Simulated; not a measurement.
# CuO2Cs2, r2SCAN: a self-consistent calculation at fixed positions

Program: an electronic-structure code (development build), plane waves with its own PAW datasets. The cell is a known structure type with other elements put in, at an estimated volume. It was generated, and needn't be a real material.

## Input

Lengths are in Å, energies in eV and positions fractional. Keys for the starting density, mixing and convergence are left out.

```yaml
crystal:
  lattice:
    - [0.0, 4.134102, 0.0]
    - [4.134102, 0.0, 0.0]
    - [2.067051, 2.067051, -7.111076]
  atoms:
    - { symbol: Cu, position: [0.0, 0.0, 0.0] }
    - { symbol: O, position: [0.1387, 0.1387, 0.7226] }
    - { symbol: O, position: [0.8613, 0.8613, 0.2774] }
    - { symbol: Cs, position: [0.333, 0.333, 0.334] }
    - { symbol: Cs, position: [0.667, 0.667, 0.666] }
kpoints:
  mp_grid: { grid: [5, 5, 3], shift: [0.0, 0.0, 0.0] }
magnetization:
  spin_polarized: false
scf:
  occupations: { method: fermi_dirac }
  lower_state_search: "off"
hamiltonian:
  pseudopotentials: { kind: paw }
  xc: r2scan
basis:
  ecutwfc: 500
```

## Result

- Free energy: -19139.3522 eV per cell, -3827.8704 eV per atom (its zero depends on the PAW datasets)
- Energy extrapolated to zero smearing: -19139.2783 eV per cell
- Valence electrons: 49
- k-points at the start of the run: 24
- Spin: not polarised

Electrons near each atom are the smooth valence density's integral over a sphere (radii in Å: Cu 1.40, O 0.95, Cs 1.40). The spheres may overlap, only waves up to 11 Å⁻¹ are summed, and the values aren't ionic charges.

| Atom | Electrons |
|---|---|
| Cu 1 | 18.43 |
| O 2 | 5.52 |
| O 3 | 5.52 |
| Cs 4 | 6.73 |
| Cs 5 | 6.73 |

Long-wave Fourier components of the smooth valence density, as its integral over the cell times exp(-iG·r), in electrons:

| h k l | d, Å | Re | Im |
|---|---|---|---|
| 0 0 1 | 7.111 | 8.65 | 0.00 |
| 0 1 0 | 3.970 | 18.2 | 0.00 |
| 0 1 1 | 3.970 | 18.2 | 0.00 |
| 1 0 0 | 3.970 | 18.2 | 0.00 |
| 1 0 1 | 3.970 | 18.2 | 0.00 |
| 0 0 2 | 3.555 | 1.96 | 0.00 |
| 0 1 2 | 3.116 | 13.2 | 0.00 |
| 0 1 -1 | 3.116 | 13.2 | 0.00 |
| 1 0 2 | 3.116 | 13.2 | 0.00 |
| 1 0 -1 | 3.116 | 13.2 | 0.00 |
| 1 1 1 | 2.923 | 28.9 | 0.00 |
| 1 -1 0 | 2.923 | 28.9 | 0.00 |
| 1 1 0 | 2.704 | 9.98 | 0.00 |
| 1 1 2 | 2.704 | 9.98 | 0.00 |

This state isn't known to be the ground state.
